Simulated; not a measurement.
# InErPd2, a composed functional: a self-consistent calculation at fixed positions

Program: an electronic-structure code (development build), plane waves with its own PAW datasets. The cell is a crystal's, with a point defect. It was generated, and needn't be a real material.

## Input

Lengths are in Å, energies in eV and positions fractional. Keys for the starting density, mixing and convergence are left out.

```yaml
crystal:
  lattice:
    - [-0.049551, 3.287826, 3.225709]
    - [3.218268, -0.028471, 3.204628]
    - [3.22338, 3.271857, -0.033582]
  atoms:
    - { symbol: In, position: [0.469712, 0.505438, 0.498353] }
    - { symbol: Er, position: [0.231963, 0.253546, 0.285321] }
    - { symbol: Pd, position: [0.711951, 0.731231, 0.77979] }
    - { symbol: Pd, position: [0.969527, 0.997361, 0.008658] }
kpoints:
  mp_grid: { grid: [5, 5, 5], shift: [0.0, 0.5, 0.0] }
magnetization:
  spin_polarized: false
scf:
  occupations: { method: fermi_dirac, width: 0.0507 }
  lower_state_search: "off"
hamiltonian:
  pseudopotentials: { kind: paw }
  xc: { exchange: { b88: 0.6, rpw86: 0.4 }, correlation: pbe }
basis:
  ecutwfc: 420
```

## Result

- Free energy: -31764.8510 eV per cell, -7941.2128 eV per atom (its zero depends on the PAW datasets)
- Energy extrapolated to zero smearing: -31764.7373 eV per cell
- Valence electrons: 71
- k-points at the start of the run: 63
- Spin: not polarised

Electrons near each atom are the smooth valence density's integral over a sphere (radii in Å: In 1.40, Er 1.40, Pd 1.40). The spheres may overlap, only waves up to 11 Å⁻¹ are summed, and the values aren't ionic charges.

| Atom | Electrons |
|---|---|
| In 1 | 11.77 |
| Er 2 | 20.32 |
| Pd 3 | 17.40 |
| Pd 4 | 17.43 |

Long-wave Fourier components of the smooth valence density, as its integral over the cell times exp(-iG·r), in electrons:

| h k l | d, Å | Re | Im |
|---|---|---|---|
| 1 0 0 | 3.794 | 3.16 | -2.39 |
| 0 0 1 | 3.770 | 3.45 | -3.64 |
| 0 1 0 | 3.761 | 2.62 | -2.54 |
| 1 1 1 | 3.718 | 8.99 | 3.60 |
| 1 0 1 | 3.294 | -7.42 | 4.38 |
| 0 1 1 | 3.245 | -6.73 | 3.91 |
| 1 1 0 | 3.232 | -6.72 | -1.89 |
| 1 -1 0 | 2.328 | 35.4 | 5.58 |
| 0 1 -1 | 2.311 | 34.9 | 5.44 |
| 1 0 -1 | 2.309 | 33.7 | 10.8 |
| 2 1 1 | 2.302 | 33.8 | 8.37 |
| 1 1 2 | 2.296 | 34.4 | -2.35 |
| 1 2 1 | 2.271 | 34.2 | 2.95 |
| 2 0 1 | 1.988 | 4.69 | 3.75 |

This state isn't known to be the ground state.
